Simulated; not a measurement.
# Te4Th2I4, r2SCAN: a self-consistent calculation at fixed positions

Program: an electronic-structure code (development build), plane waves with its own PAW datasets. The cell is strained, with displaced atoms. It was generated, and needn't be a real material.

## Input

Lengths are in Å, energies in eV and positions fractional. Keys for the starting density, mixing and convergence are left out.

```yaml
crystal:
  lattice:
    - [7.668523, -0.128985, -0.188306]
    - [3.955246, -7.290494, -0.067583]
    - [2.990229, -0.020621, -7.147104]
  atoms:
    - { symbol: Te, position: [0.089334, 0.999256, 0.616662] }
    - { symbol: Te, position: [0.858249, 0.955669, 0.32549] }
    - { symbol: Th, position: [0.124417, 0.67362, 0.028433] }
    - { symbol: Th, position: [0.898392, 0.23895, 0.969072] }
    - { symbol: Te, position: [0.673291, 0.000856, 0.073556] }
    - { symbol: Te, position: [0.332012, 0.01614, 0.872805] }
    - { symbol: I, position: [0.428401, 0.582438, 0.215793] }
    - { symbol: I, position: [0.966933, 0.629522, 0.757773] }
    - { symbol: I, position: [0.572481, 0.396183, 0.742558] }
    - { symbol: I, position: [0.012483, 0.409607, 0.262184] }
kpoints:
  mp_grid: { grid: [3, 3, 3], shift: [0.5, 0.0, 0.0] }
magnetization:
  spin_polarized: false
scf:
  occupations: { method: methfessel_paxton, width: 0.2013 }
  lower_state_search: "off"
hamiltonian:
  pseudopotentials: { kind: paw }
  xc: r2scan
basis:
  ecutwfc: 500
```

## Result

- Free energy: -84589.0080 eV per cell, -8458.9008 eV per atom (its zero depends on the PAW datasets)
- Energy extrapolated to zero smearing: -84589.0090 eV per cell
- Valence electrons: 156
- k-points at the start of the run: 14
- Spin: not polarised

Electrons near each atom are the smooth valence density's integral over a sphere (radii in Å: Te 1.40, Th 1.40, I 1.40). The spheres may overlap, only waves up to 11 Å⁻¹ are summed, and the values aren't ionic charges.

| Atom | Electrons |
|---|---|
| Te 1 | 14.02 |
| Te 2 | 14.19 |
| Th 3 | 8.63 |
| Th 4 | 8.57 |
| Te 5 | 14.19 |
| Te 6 | 14.17 |
| I 7 | 15.18 |
| I 8 | 15.17 |
| I 9 | 15.15 |
| I 10 | 15.20 |

Long-wave Fourier components of the smooth valence density, as its integral over the cell times exp(-iG·r), in electrons:

| h k l | d, Å | Re | Im |
|---|---|---|---|
| 0 1 0 | 7.223 | 4.13 | 2.66 |
| 0 0 1 | 7.071 | 26.2 | 1.30 |
| 1 1 0 | 6.384 | 15.4 | 11.6 |
| 1 0 0 | 6.216 | 23.0 | 4.52 |
| 1 1 1 | 5.956 | 1.87 | 6.68 |
| 1 0 1 | 5.852 | -3.34 | -1.37 |
| 0 1 -1 | 5.075 | -3.60 | -5.16 |
| 0 1 1 | 5.031 | 5.20 | 4.19 |
| 1 1 -1 | 4.053 | -21.5 | 2.72 |
| 1 2 0 | 4.032 | -22.3 | -2.48 |
| 1 0 -1 | 3.998 | -20.5 | 2.64 |
| 1 2 1 | 3.907 | 34.5 | -2.17 |
| 1 -1 0 | 3.905 | -3.04 | -0.78 |
| 1 -1 1 | 3.820 | 32.9 | 7.47 |

This state isn't known to be the ground state.
